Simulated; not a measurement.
# Ba4Zn4, r2SCAN: a self-consistent calculation at fixed positions

Program: an electronic-structure code (development build), plane waves with its own PAW datasets. The cell is a known structure type with other elements put in, then strained and with its atoms displaced. It was generated, and needn't be a real material.

## Input

Lengths are in Å, energies in eV and positions fractional. Keys for the starting density, mixing and convergence are left out.

```yaml
crystal:
  lattice:
    - [8.021419, -0.012567, -0.013516]
    - [-0.007438, 4.809161, -0.017443]
    - [-0.010372, -0.022615, 6.209351]
  atoms:
    - { symbol: Ba, position: [0.18395, 0.269886, 0.637004] }
    - { symbol: Ba, position: [0.302952, 0.717678, 0.117946] }
    - { symbol: Ba, position: [0.665513, 0.262193, 0.860036] }
    - { symbol: Ba, position: [0.835244, 0.749329, 0.358297] }
    - { symbol: Zn, position: [0.023609, 0.279516, 0.109291] }
    - { symbol: Zn, position: [0.440492, 0.770115, 0.645563] }
    - { symbol: Zn, position: [0.544853, 0.222604, 0.35527] }
    - { symbol: Zn, position: [0.93548, 0.760827, 0.877363] }
kpoints:
  mp_grid: { grid: [3, 4, 3], shift: [0.5, 0.0, 0.5] }
magnetization:
  spin_polarized: false
scf:
  occupations: { method: fermi_dirac }
  lower_state_search: "off"
hamiltonian:
  pseudopotentials: { kind: paw }
  xc: r2scan
basis:
  ecutwfc: 500
```

## Result

- Free energy: -37160.6861 eV per cell, -4645.0858 eV per atom (its zero depends on the PAW datasets)
- Energy extrapolated to zero smearing: -37160.5751 eV per cell
- Valence electrons: 88
- k-points at the start of the run: 19
- Spin: not polarised

Electrons near each atom are the smooth valence density's integral over a sphere (radii in Å: Ba 1.40, Zn 1.40). The spheres may overlap, only waves up to 11 Å⁻¹ are summed, and the values aren't ionic charges.

| Atom | Electrons |
|---|---|
| Ba 1 | 7.43 |
| Ba 2 | 7.43 |
| Ba 3 | 7.44 |
| Ba 4 | 7.44 |
| Zn 5 | 11.23 |
| Zn 6 | 11.20 |
| Zn 7 | 11.15 |
| Zn 8 | 11.22 |

Long-wave Fourier components of the smooth valence density, as its integral over the cell times exp(-iG·r), in electrons:

| h k l | d, Å | Re | Im |
|---|---|---|---|
| 1 0 0 | 8.021 | 0.86 | 0.67 |
| 0 0 1 | 6.209 | 3.64 | 1.30 |
| 1 0 -1 | 4.918 | 17.8 | 3.05 |
| 1 0 1 | 4.902 | 21.4 | 0.40 |
| 0 1 0 | 4.809 | -0.66 | 0.17 |
| 1 -1 0 | 4.130 | -4.74 | 0.57 |
| 1 1 0 | 4.119 | -2.62 | 3.03 |
| 2 0 0 | 4.011 | 18.7 | 5.03 |
| 0 1 -1 | 3.816 | 10.0 | -1.08 |
| 0 1 1 | 3.789 | -16.4 | 1.27 |
| 1 -1 1 | 3.446 | -3.26 | 3.87 |
| 1 1 -1 | 3.445 | 0.67 | -1.12 |
| 1 -1 -1 | 3.432 | -0.46 | -1.14 |
| 1 1 1 | 3.420 | 7.49 | 0.22 |

This state isn't known to be the ground state.
